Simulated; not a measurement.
# Pd4K2S6, LDA: a self-consistent calculation at fixed positions

Program: an electronic-structure code (development build), plane waves with its own PAW datasets. The cell is a known structure type with other elements put in, then strained and with its atoms displaced. It was generated, and needn't be a real material.

## Input

Lengths are in Å, energies in eV and positions fractional. Keys for the starting density, mixing and convergence are left out.

```yaml
crystal:
  lattice:
    - [3.117231, 5.744525, -0.092019]
    - [-3.706988, 6.085021, -0.155274]
    - [-3.44521, 1.994688, 7.202787]
  atoms:
    - { symbol: Pd, position: [0.007932, 0.513829, 0.000834] }
    - { symbol: Pd, position: [0.489287, 0.023388, 0.989684] }
    - { symbol: Pd, position: [0.483483, 0.495925, 0.006047] }
    - { symbol: Pd, position: [0.982946, 0.009917, 0.011323] }
    - { symbol: K, position: [0.14264, 0.692782, 0.502738] }
    - { symbol: K, position: [0.829843, 0.329889, 0.504191] }
    - { symbol: S, position: [0.095808, 0.787368, 0.831823] }
    - { symbol: S, position: [0.134542, 0.261708, 0.859673] }
    - { symbol: S, position: [0.620684, 0.245049, 0.856343] }
    - { symbol: S, position: [0.894917, 0.250722, 0.150426] }
    - { symbol: S, position: [0.42551, 0.690709, 0.164079] }
    - { symbol: S, position: [0.878949, 0.745125, 0.130581] }
kpoints:
  mp_grid: { grid: [4, 4, 3], shift: [0.0, 0.0, 0.5] }
magnetization:
  spin_polarized: false
scf:
  occupations: { method: fermi_dirac }
  lower_state_search: "off"
hamiltonian:
  pseudopotentials: { kind: paw }
  xc: lda
basis:
  ecutwfc: 420
```

## Result

- Free energy: -35592.8509 eV per cell, -2966.0709 eV per atom (its zero depends on the PAW datasets)
- Energy extrapolated to zero smearing: -35592.8418 eV per cell
- Valence electrons: 126
- k-points at the start of the run: 26
- Spin: not polarised

Electrons near each atom are the smooth valence density's integral over a sphere (radii in Å: Pd 1.40, K 1.40, S 1.32). The spheres may overlap, only waves up to 11 Å⁻¹ are summed, and the values aren't ionic charges.

| Atom | Electrons |
|---|---|
| Pd 1 | 17.84 |
| Pd 2 | 18.17 |
| Pd 3 | 17.73 |
| Pd 4 | 18.06 |
| K 5 | 7.83 |
| K 6 | 7.85 |
| S 7 | 5.56 |
| S 8 | 5.87 |
| S 9 | 5.92 |
| S 10 | 5.58 |
| S 11 | 5.50 |
| S 12 | 5.87 |

Long-wave Fourier components of the smooth valence density, as its integral over the cell times exp(-iG·r), in electrons:

| h k l | d, Å | Re | Im |
|---|---|---|---|
| 0 0 1 | 7.270 | 69.0 | -0.35 |
| 0 1 1 | 5.873 | 12.3 | -0.76 |
| 1 1 0 | 5.743 | 13.7 | 6.50 |
| 1 0 0 | 5.462 | 14.4 | -0.05 |
| 0 1 0 | 5.443 | -7.23 | -2.29 |
| 1 1 1 | 5.098 | -11.2 | 3.47 |
| 1 0 -1 | 5.030 | -9.05 | -0.99 |
| 1 1 -1 | 4.083 | 0.49 | 8.13 |
| 0 1 2 | 4.014 | 2.05 | 0.44 |
| 1 0 1 | 3.911 | 0.47 | -1.49 |
| 0 0 2 | 3.635 | 57.4 | -1.82 |
| 0 1 -1 | 3.619 | -0.74 | -5.06 |
| 1 2 1 | 3.556 | 4.70 | -1.76 |
| 1 0 -2 | 3.464 | 0.51 | 2.88 |

This state isn't known to be the ground state.
